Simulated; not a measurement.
# Pd6Tm2, PBE: a self-consistent calculation at fixed positions

Program: an electronic-structure code (development build), plane waves with its own PAW datasets. The cell matches entry 1539754 of the Crystallography Open Database, at 1.012 times its volume per atom.

## Input

Lengths are in Å, energies in eV and positions fractional. Keys for the starting density, mixing and convergence are left out.

```yaml
crystal:
  lattice:
    - [4.05380756, 0.0, 4.05380756]
    - [0.0, 4.05380756, 0.0]
    - [4.05380756, 0.0, -4.05380756]
  atoms:
    - { symbol: Pd, position: [0.25, 0.5, 0.75] }
    - { symbol: Pd, position: [0.75, 0.5, 0.25] }
    - { symbol: Pd, position: [0.0, 0.0, 0.5] }
    - { symbol: Pd, position: [0.5, 0.0, 0.0] }
    - { symbol: Pd, position: [0.25, 0.5, 0.25] }
    - { symbol: Pd, position: [0.75, 0.5, 0.75] }
    - { symbol: Tm, position: [0.0, 0.0, 0.0] }
    - { symbol: Tm, position: [0.5, 0.0, 0.5] }
kpoints:
  mp_grid: { grid: [3, 5, 3], shift: [0.5, 0.5, 0.5] }
magnetization:
  spin_polarized: true
scf:
  occupations: { method: fermi_dirac }
hamiltonian:
  pseudopotentials: { kind: paw }
  xc: pbe
basis:
  ecutwfc: 420
```

## Result

- Free energy: -67665.9004 eV per cell, -8458.2375 eV per atom (its zero depends on the PAW datasets)
- Energy extrapolated to zero smearing: -67665.6328 eV per cell
- Valence electrons: 154
- k-points at the start of the run: 23 (the crystal's symmetry wasn't imposed)
- Spin: collinear
- Total spin moment of the cell: about 3.4 μB

Electrons near each atom are the smooth valence density's integral over a sphere (radii in Å: Pd 1.40, Tm 1.40). The spheres may overlap, only waves up to 11 Å⁻¹ are summed, and the values aren't ionic charges. The spin moments are the program's own, from other spheres that don't overlap.

| Atom | Electrons | Spin moment, μB |
|---|---|---|
| Pd 1 | 17.33 | 0.03 |
| Pd 2 | 17.33 | 0.03 |
| Pd 3 | 17.33 | 0.03 |
| Pd 4 | 17.33 | 0.03 |
| Pd 5 | 17.33 | 0.03 |
| Pd 6 | 17.33 | 0.03 |
| Tm 7 | 21.07 | 1.60 |
| Tm 8 | 21.07 | 1.60 |

Long-wave Fourier components of the smooth valence density, as its integral over the cell times exp(-iG·r), in electrons:

| h k l | d, Å | Re | Im |
|---|---|---|---|
| 0 1 0 | 4.054 | 8.21 | 0.00 |
| 1 0 1 | 4.054 | 8.21 | 0.00 |
| 1 0 -1 | 4.054 | 8.20 | 0.00 |
| 0 0 2 | 2.866 | 8.09 | 0.00 |
| 1 1 1 | 2.866 | 8.09 | 0.00 |
| 1 1 -1 | 2.866 | 8.09 | 0.00 |
| 1 -1 1 | 2.866 | 8.09 | 0.00 |
| 1 -1 -1 | 2.866 | 8.09 | 0.00 |
| 2 0 0 | 2.866 | 8.09 | 0.00 |
| 0 1 2 | 2.341 | 81.3 | 0.00 |
| 0 1 -2 | 2.341 | 81.3 | 0.00 |
| 2 1 0 | 2.341 | 81.3 | 0.00 |
| 2 -1 0 | 2.341 | 81.3 | 0.00 |
| 0 2 0 | 2.027 | 68.7 | 0.00 |

This state isn't known to be the ground state. An open f shell has many self-consistent states, and a run often ends in a higher one.
